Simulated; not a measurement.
# Ba2O6MnW, a composed functional: a self-consistent calculation at fixed positions

Program: an electronic-structure code (development build), plane waves with its own PAW datasets. The cell is strained, with displaced atoms. It was generated, and needn't be a real material.

## Input

Lengths are in Å, energies in eV and positions fractional. Keys for the starting density, mixing and convergence are left out.

```yaml
crystal:
  lattice:
    - [0.126085, 4.150163, 4.042975]
    - [4.110439, 0.110604, 4.058456]
    - [4.126263, 4.181468, 0.09478]
  atoms:
    - { symbol: Ba, position: [0.241021, 0.255874, 0.243041] }
    - { symbol: Ba, position: [0.761429, 0.750341, 0.735469] }
    - { symbol: O, position: [0.741439, 0.245445, 0.261219] }
    - { symbol: O, position: [0.240644, 0.75595, 0.266096] }
    - { symbol: O, position: [0.249777, 0.745993, 0.747096] }
    - { symbol: O, position: [0.752574, 0.244482, 0.763987] }
    - { symbol: O, position: [0.241983, 0.260876, 0.731249] }
    - { symbol: O, position: [0.74877, 0.742048, 0.256856] }
    - { symbol: Mn, position: [0.981648, 0.002019, 0.015846] }
    - { symbol: W, position: [0.500114, 0.507667, 0.501966] }
kpoints:
  mp_grid: { grid: [2, 2, 2], shift: [0, 0, 0] }
magnetization:
  spin_polarized: false
scf:
  occupations: { method: fermi_dirac }
hamiltonian:
  pseudopotentials: { kind: paw }
  xc: { exchange: pbe, correlation: pbe, exx: { coeff: 0.157 } }
basis:
  ecutwfc: 420
```

## Result

The hybrid ran on the mesh above. Its free energy and density were then corrected to a 4×4×4 mesh, by adding the change that a PBE run showed between the two meshes.

- Free energy: -29596.7708 eV per cell, -2959.6771 eV per atom (its zero depends on the PAW datasets)
- Valence electrons: 85
- k-points at the start of the run: 8
- Spin: not polarised

Electrons near each atom are the smooth valence density's integral over a sphere (radii in Å: Ba 1.40, O 0.95, Mn 1.40, W 1.40). The spheres may overlap, only waves up to 11 Å⁻¹ are summed, and the values aren't ionic charges.

| Atom | Electrons |
|---|---|
| Ba 1 | 7.41 |
| Ba 2 | 7.41 |
| O 3 | 5.71 |
| O 4 | 5.70 |
| O 5 | 5.72 |
| O 6 | 5.69 |
| O 7 | 5.69 |
| O 8 | 5.75 |
| Mn 9 | 14.91 |
| W 10 | 12.79 |

Long-wave Fourier components of the smooth valence density, as the integral over the cell of the density times exp(-iG·r), in electrons:

| h k l | d, Å | Re | Im |
|---|---|---|---|
| 1 1 1 | 4.810 | 2.31 | 0.62 |
| 0 0 1 | 4.662 | 0.64 | -1.12 |
| 0 1 0 | 4.641 | 1.99 | 0.28 |
| 1 0 0 | 4.616 | 3.48 | 1.42 |
| 1 0 1 | 4.108 | 20.9 | 0.90 |
| 0 1 1 | 4.052 | 20.8 | -3.13 |
| 1 1 0 | 4.002 | 20.9 | 1.62 |
| 1 1 2 | 2.936 | 14.7 | 1.53 |
| 2 1 1 | 2.894 | 14.4 | 1.20 |
| 1 2 1 | 2.886 | 14.4 | -2.30 |
| 0 1 -1 | 2.840 | 14.1 | 0.14 |
| 1 -1 0 | 2.837 | 13.9 | 1.81 |
| 1 0 -1 | 2.810 | 13.6 | 2.37 |
| 2 1 2 | 2.512 | 4.43 | 0.78 |

This state isn't known to be the ground state. Spin polarisation was switched off, and a magnetic state may lie much lower.
